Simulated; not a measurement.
# Au2Si2Nd, PBE: a self-consistent calculation at fixed positions

Program: an electronic-structure code (development build), plane waves with its own PAW datasets. The cell is disordered. It was generated, and needn't be a real material.

## Input

Lengths are in Å, energies in eV and positions fractional. Keys for the starting density, mixing and convergence are left out.

```yaml
crystal:
  lattice:
    - [4.744123, 0.314284, -0.020536]
    - [0.536795, 5.047955, 0.122096]
    - [0.391457, -0.168198, 4.437334]
  atoms:
    - { symbol: Au, position: [0.718807, 0.13105, 0.064418] }
    - { symbol: Au, position: [0.450962, 0.026692, 0.589213] }
    - { symbol: Si, position: [0.93183, 0.193458, 0.544384] }
    - { symbol: Si, position: [0.872032, 0.658827, 0.641226] }
    - { symbol: Nd, position: [0.278058, 0.659728, 0.104348] }
kpoints:
  mp_grid: { grid: [4, 4, 4], shift: [0.0, 0.0, 0.0] }
magnetization:
  spin_polarized: false
scf:
  occupations: { method: fermi_dirac }
  lower_state_search: "off"
hamiltonian:
  pseudopotentials: { kind: paw }
  xc: pbe
basis:
  ecutwfc: 420
```

## Result

- Free energy: -34900.8964 eV per cell, -6980.1793 eV per atom (its zero depends on the PAW datasets)
- Energy extrapolated to zero smearing: -34900.5774 eV per cell
- Valence electrons: 60
- k-points at the start of the run: 36
- Spin: not polarised

Electrons near each atom are the smooth valence density's integral over a sphere (radii in Å: Au 1.40, Si 1.40, Nd 1.40). The spheres may overlap, only waves up to 11 Å⁻¹ are summed, and the values aren't ionic charges.

| Atom | Electrons |
|---|---|
| Au 1 | 18.03 |
| Au 2 | 18.09 |
| Si 3 | 3.57 |
| Si 4 | 3.37 |
| Nd 5 | 11.50 |

Long-wave Fourier components of the smooth valence density, as its integral over the cell times exp(-iG·r), in electrons:

| h k l | d, Å | Re | Im |
|---|---|---|---|
| 0 1 0 | 5.002 | 20.3 | -5.76 |
| 1 0 0 | 4.668 | -15.5 | 3.43 |
| 0 0 1 | 4.442 | 5.02 | -1.33 |
| 1 1 0 | 3.750 | 1.57 | 11.4 |
| 1 0 1 | 3.360 | 6.79 | 4.31 |
| 0 1 -1 | 3.353 | -6.44 | -6.57 |
| 0 1 1 | 3.292 | -5.04 | 3.72 |
| 1 -1 0 | 3.153 | -26.3 | 5.36 |
| 1 0 -1 | 3.093 | 3.29 | 11.2 |
| 1 1 1 | 2.943 | 26.5 | -0.47 |
| 1 1 -1 | 2.794 | 13.6 | 23.8 |
| 1 -1 1 | 2.657 | 3.73 | 12.9 |
| 0 2 0 | 2.501 | 5.56 | -18.2 |
| 1 -1 -1 | 2.493 | -9.85 | 9.92 |

This state isn't known to be the ground state.
